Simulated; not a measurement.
# Se2Cr2, PBE: a self-consistent calculation at fixed positions

Program: an electronic-structure code (development build), plane waves with its own PAW datasets. The cell is a known structure type with other elements put in, at an estimated volume. It was generated, and needn't be a real material.

## Input

Lengths are in Å, energies in eV and positions fractional. Keys for the starting density, mixing and convergence are left out.

```yaml
crystal:
  lattice:
    - [3.391053, 0.0, 0.0]
    - [-1.695527, 2.936743, 0.0]
    - [0.0, 0.0, 6.47843]
  atoms:
    - { symbol: Se, position: [0.3333, 0.6667, 0.25] }
    - { symbol: Cr, position: [0.0, 0.0, 0.0], spin: 1.97, spin_axis: [-0.01088, -0.78346, 0.62134] }
    - { symbol: Se, position: [0.3333, 0.6667, 0.75] }
    - { symbol: Cr, position: [0.0, 0.0, 0.5], spin: 1.97, spin_axis: [-0.54127, 0.81372, 0.21185] }
kpoints:
  mp_grid: { grid: [6, 6, 3], shift: [0.0, 0.0, 0.5] }
magnetization:
  noncollinear: true
  spin_orbit: false
scf:
  occupations: { method: fermi_dirac }
hamiltonian:
  pseudopotentials: { kind: paw }
  xc: pbe
basis:
  ecutwfc: 420
```

## Result

The moments were held by a constraint that the input above leaves out: spin_locking {"lock_directions": true}.

- Free energy: -17693.8370 eV per cell, -4423.4592 eV per atom (its zero depends on the PAW datasets)
- Energy extrapolated to zero smearing: -17693.7761 eV per cell
- Valence electrons: 60
- k-points at the start of the run: 26
- Spin: spinor wavefunctions
- Total spin moment of the cell: about (-1.5, 0.1, 2.2) μB

Electrons near each atom are the smooth valence density's integral over a sphere (radii in Å: Se 1.40, Cr 1.40). The spheres may overlap, only waves up to 11 Å⁻¹ are summed, and the values aren't ionic charges. The spin moments are the program's own, under a smooth weight round each atom that overlaps its neighbours', so an atom can show some of a neighbour's spin and they needn't add up to the total.

| Atom | Electrons | Spin moment (x, y, z), μB |
|---|---|---|
| Se 1 | 15.34 | 0.01, 0.00, -0.01 |
| Cr 2 | 13.41 | -0.02, -1.88, 1.49 |
| Se 3 | 15.34 | 0.01, 0.00, -0.01 |
| Cr 4 | 13.41 | -1.30, 1.95, 0.50 |

Long-wave Fourier components of the smooth valence density, as the integral over the cell of the density times exp(-iG·r), in electrons:

| h k l | d, Å | Re | Im |
|---|---|---|---|
| 0 0 2 | 3.239 | -3.05 | 0.00 |
| 1 0 0 | 2.937 | 7.76 | -18.5 |
| 0 1 0 | 2.937 | 7.76 | 18.5 |
| 1 -1 0 | 2.937 | 7.75 | 18.5 |
| 1 0 2 | 2.176 | 22.9 | 14.6 |
| 1 0 -2 | 2.176 | 22.9 | 14.6 |
| 0 1 2 | 2.176 | 22.9 | -14.6 |
| 0 1 -2 | 2.176 | 22.9 | -14.6 |
| 1 -1 2 | 2.176 | 22.9 | -14.6 |
| 1 -1 -2 | 2.176 | 22.9 | -14.6 |
| 1 1 0 | 1.696 | 23.9 | 0.00 |
| 1 -2 0 | 1.696 | 23.9 | 0.01 |
| 2 -1 0 | 1.696 | 23.9 | 0.01 |
| 0 0 4 | 1.620 | 22.6 | 0.00 |
